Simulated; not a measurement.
# Hf6Si6N4, r2SCAN: a self-consistent calculation at fixed positions

Program: an electronic-structure code (development build), plane waves with its own PAW datasets. The cell is a slab in vacuum. It was generated, and needn't be a real material.

## Input

Lengths are in Å, energies in eV and positions fractional. Keys for the starting density, mixing and convergence are left out.

```yaml
crystal:
  lattice:
    - [5.163681, 0.0, 0.0]
    - [1.33152, -3.437585, 0.0]
    - [0.0, 0.0, 24.988554]
  atoms:
    - { symbol: Hf, position: [0.726814, 0.171756, 0.465357] }
    - { symbol: Hf, position: [0.276105, 0.874377, 0.208593] }
    - { symbol: Si, position: [0.355751, 0.880258, 0.468158] }
    - { symbol: Si, position: [0.710996, 0.177616, 0.216841] }
    - { symbol: Si, position: [0.787307, 0.090093, 0.06661] }
    - { symbol: Si, position: [0.281014, 0.860409, 0.319871] }
    - { symbol: Si, position: [0.195128, 0.912772, 0.104555] }
    - { symbol: Si, position: [0.809802, 0.129, 0.354914] }
    - { symbol: "N", position: [0.606585, 0.722585, 0.051406] }
    - { symbol: "N", position: [0.47044, 0.340533, 0.305958] }
    - { symbol: "N", position: [0.428063, 0.28125, 0.136981] }
    - { symbol: "N", position: [0.640189, 0.760594, 0.389439] }
    - { symbol: Hf, position: [0.143733, 0.441721, 0.021441] }
    - { symbol: Hf, position: [0.87815, 0.593592, 0.287578] }
    - { symbol: Hf, position: [0.898993, 0.590839, 0.152162] }
    - { symbol: Hf, position: [0.16144, 0.490114, 0.401195] }
kpoints:
  mp_grid: { grid: [4, 5, 1], shift: [0.5, 0.0, 0.0] }
magnetization:
  spin_polarized: false
scf:
  occupations: { method: fermi_dirac, width: 0.0107 }
  lower_state_search: "off"
hamiltonian:
  pseudopotentials: { kind: paw }
  xc: r2scan
basis:
  ecutwfc: 500
```

## Result

- Free energy: -99765.0417 eV per cell, -6235.3151 eV per atom (its zero depends on the PAW datasets)
- Energy extrapolated to zero smearing: -99765.0396 eV per cell
- Valence electrons: 200
- k-points at the start of the run: 10
- Spin: not polarised

Electrons near each atom are the smooth valence density's integral over a sphere (radii in Å: Hf 1.40, Si 1.40, N 1.02). The spheres may overlap, only waves up to 11 Å⁻¹ are summed, and the values aren't ionic charges.

| Atom | Electrons |
|---|---|
| Hf 1 | 23.97 |
| Hf 2 | 24.12 |
| Si 3 | 3.54 |
| Si 4 | 3.71 |
| Si 5 | 3.82 |
| Si 6 | 3.97 |
| Si 7 | 3.85 |
| Si 8 | 4.08 |
| N 9 | 4.68 |
| N 10 | 4.82 |
| N 11 | 4.59 |
| N 12 | 4.67 |
| Hf 13 | 23.77 |
| Hf 14 | 24.26 |
| Hf 15 | 24.22 |
| Hf 16 | 24.12 |

Long-wave Fourier components of the smooth valence density, as its integral over the cell times exp(-iG·r), in electrons:

| h k l | d, Å | Re | Im |
|---|---|---|---|
| 0 0 1 | 24.989 | -3.14 | -124 |
| 0 0 2 | 12.494 | 2.97 | 3.17 |
| 0 0 3 | 8.329 | -8.38 | -32.8 |
| 0 0 4 | 6.247 | 15.3 | 25.8 |
| 0 0 5 | 4.998 | 24.8 | -26.1 |
| 1 0 0 | 4.815 | 37.5 | -3.90 |
| 1 0 1 | 4.728 | 10.6 | -47.3 |
| 1 0 -1 | 4.728 | 14.7 | 2.00 |
| 1 0 2 | 4.493 | -6.23 | -2.64 |
| 1 0 -2 | 4.493 | 0.98 | 1.83 |
| 1 0 3 | 4.169 | 10.7 | -24.6 |
| 1 0 -3 | 4.169 | 12.5 | -13.1 |
| 0 0 6 | 4.165 | 17.0 | 3.65 |
| 1 0 4 | 3.814 | 5.02 | -2.26 |

This state isn't known to be the ground state.
